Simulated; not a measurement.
# Ce2As2, r2SCAN: a self-consistent calculation at fixed positions

Program: an electronic-structure code (development build), plane waves with its own PAW datasets. The cell matches entry 9008610 of the Crystallography Open Database, at 1.020 times its volume per atom.

## Input

Lengths are in Å, energies in eV and positions fractional. Keys for the starting density, mixing and convergence are left out.

```yaml
crystal:
  lattice:
    - [3.04988096, 3.04988096, 6.09976192]
    - [6.09976192, 3.04988096, 3.04988096]
    - [3.04988096, 6.09976192, 3.04988096]
  atoms:
    - { symbol: Ce, position: [0.0, 0.0, 0.0], spin: 1.0 }
    - { symbol: Ce, position: [0.5, 0.5, 0.5], spin: 1.0 }
    - { symbol: As, position: [0.25, 0.25, 0.25] }
    - { symbol: As, position: [0.75, 0.75, 0.75] }
kpoints:
  mp_grid: { grid: [5, 5, 5], shift: [0.0, 0.0, 0.0] }
magnetization:
  spin_polarized: true
scf:
  occupations: { method: fermi_dirac, width: 0.0243 }
hamiltonian:
  pseudopotentials: { kind: paw }
  xc: r2scan
basis:
  ecutwfc: 500
```

## Result

- Free energy: -22915.5728 eV per cell, -5728.8932 eV per atom (its zero depends on the PAW datasets)
- Energy extrapolated to zero smearing: -22915.5673 eV per cell
- Valence electrons: 54
- k-points at the start of the run: 63 (the crystal's symmetry wasn't imposed)
- Spin: collinear
- Total spin moment of the cell: about 0.0 μB

Electrons near each atom are the smooth valence density's integral over a sphere (radii in Å: Ce 1.40, As 1.40). The spheres may overlap, only waves up to 11 Å⁻¹ are summed, and the values aren't ionic charges. The spin moments are the program's own, from other spheres that don't overlap.

| Atom | Electrons | Spin moment, μB |
|---|---|---|
| Ce 1 | 9.25 | 0.95 |
| Ce 2 | 9.25 | -0.95 |
| As 3 | 14.23 | 0.00 |
| As 4 | 14.23 | 0.00 |

Long-wave Fourier components of the smooth valence density, as its integral over the cell times exp(-iG·r), in electrons:

| h k l | d, Å | Re | Im |
|---|---|---|---|
| 0 1 1 | 3.522 | -10.9 | 0.00 |
| 1 0 1 | 3.522 | -10.9 | 0.00 |
| 1 1 0 | 3.522 | -10.9 | 0.00 |
| 2 2 2 | 3.522 | -10.9 | 0.00 |
| 1 1 2 | 3.050 | 29.9 | 0.00 |
| 1 2 1 | 3.050 | 29.9 | 0.00 |
| 2 1 1 | 3.050 | 29.9 | 0.00 |
| 0 1 -1 | 2.157 | 19.5 | 0.00 |
| 1 0 -1 | 2.157 | 19.5 | 0.00 |
| 1 -1 0 | 2.157 | 19.5 | 0.00 |
| 2 3 3 | 2.157 | 19.5 | 0.00 |
| 3 3 2 | 2.157 | 19.5 | 0.00 |
| 3 2 3 | 2.157 | 19.5 | 0.00 |
| 0 0 2 | 1.839 | -10.9 | 0.00 |

This state isn't known to be the ground state. An open f shell has many self-consistent states, and a run often ends in a higher one.
